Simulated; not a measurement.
# OsO3, a composed functional: a self-consistent calculation at fixed positions

Program: an electronic-structure code (development build), plane waves with its own PAW datasets. The system is an isolated atom, molecule or cluster in a periodic box.

## Input

Lengths are in Å, energies in eV and positions fractional. Keys for the starting density, mixing and convergence are left out.

```yaml
crystal:
  lattice:
    - [11.361976, 0.0, 0.0]
    - [0.0, 11.361976, 0.0]
    - [0.0, 0.0, 11.361976]
  atoms:
    - { symbol: Os, position: [0.5, 0.5, 0.5], spin: 2 }
    - { symbol: O, position: [0.5, 0.34374702, 0.5] }
    - { symbol: O, position: [0.5, 0.65625298, 0.5] }
    - { symbol: O, position: [0.408361887, 0.5, 0.355812336] }
kpoints:
  mp_grid: { grid: [1, 1, 1], shift: [0.0, 0.0, 0.0] }
magnetization:
  spin_polarized: true
scf:
  occupations: { method: gaussian, width: 0.0177 }
hamiltonian:
  pseudopotentials: { kind: paw }
  xc: { exchange: { b88: 0.28, pbe: 0.72 }, correlation: pbe }
basis:
  ecutwfc: 420
```

## Result

- Free energy: -13090.2570 eV per cell, -3272.5643 eV per atom (its zero depends on the PAW datasets)
- Energy extrapolated to zero smearing: -13090.2570 eV per cell
- Valence electrons: 34
- k-points at the start of the run: 1 (the crystal's symmetry wasn't imposed)
- Spin: collinear, with every site's spin moment under 0.01 μB

Electrons near each atom are the smooth valence density's integral over a sphere (radii in Å: Os 1.40, O 0.95). The spheres may overlap, only waves up to 11 Å⁻¹ are summed, and the values aren't ionic charges.

| Atom | Electrons |
|---|---|
| Os 1 | 15.40 |
| O 2 | 5.57 |
| O 3 | 5.57 |
| O 4 | 5.34 |

Long-wave Fourier components of the smooth valence density, as its integral over the cell times exp(-iG·r), in electrons:

| h k l | d, Å | Re | Im |
|---|---|---|---|
| 0 0 1 | 11.362 | -30.6 | -4.79 |
| 0 1 0 | 11.362 | -27.4 | 0.00 |
| 1 0 0 | 11.362 | -31.9 | -3.31 |
| 0 1 1 | 8.034 | 24.2 | 4.67 |
| 0 1 -1 | 8.034 | 24.2 | -4.67 |
| 1 0 1 | 8.034 | 26.5 | 5.91 |
| 1 0 -1 | 8.034 | 31.4 | -1.92 |
| 1 1 0 | 8.034 | 25.5 | 3.23 |
| 1 -1 0 | 8.034 | 25.5 | 3.23 |
| 1 1 1 | 6.560 | -20.4 | -5.78 |
| 1 1 -1 | 6.560 | -25.2 | 1.87 |
| 1 -1 1 | 6.560 | -20.4 | -5.77 |
| 1 -1 -1 | 6.560 | -25.2 | 1.87 |
| 0 0 2 | 5.681 | 22.9 | 5.49 |

This state isn't known to be the ground state.
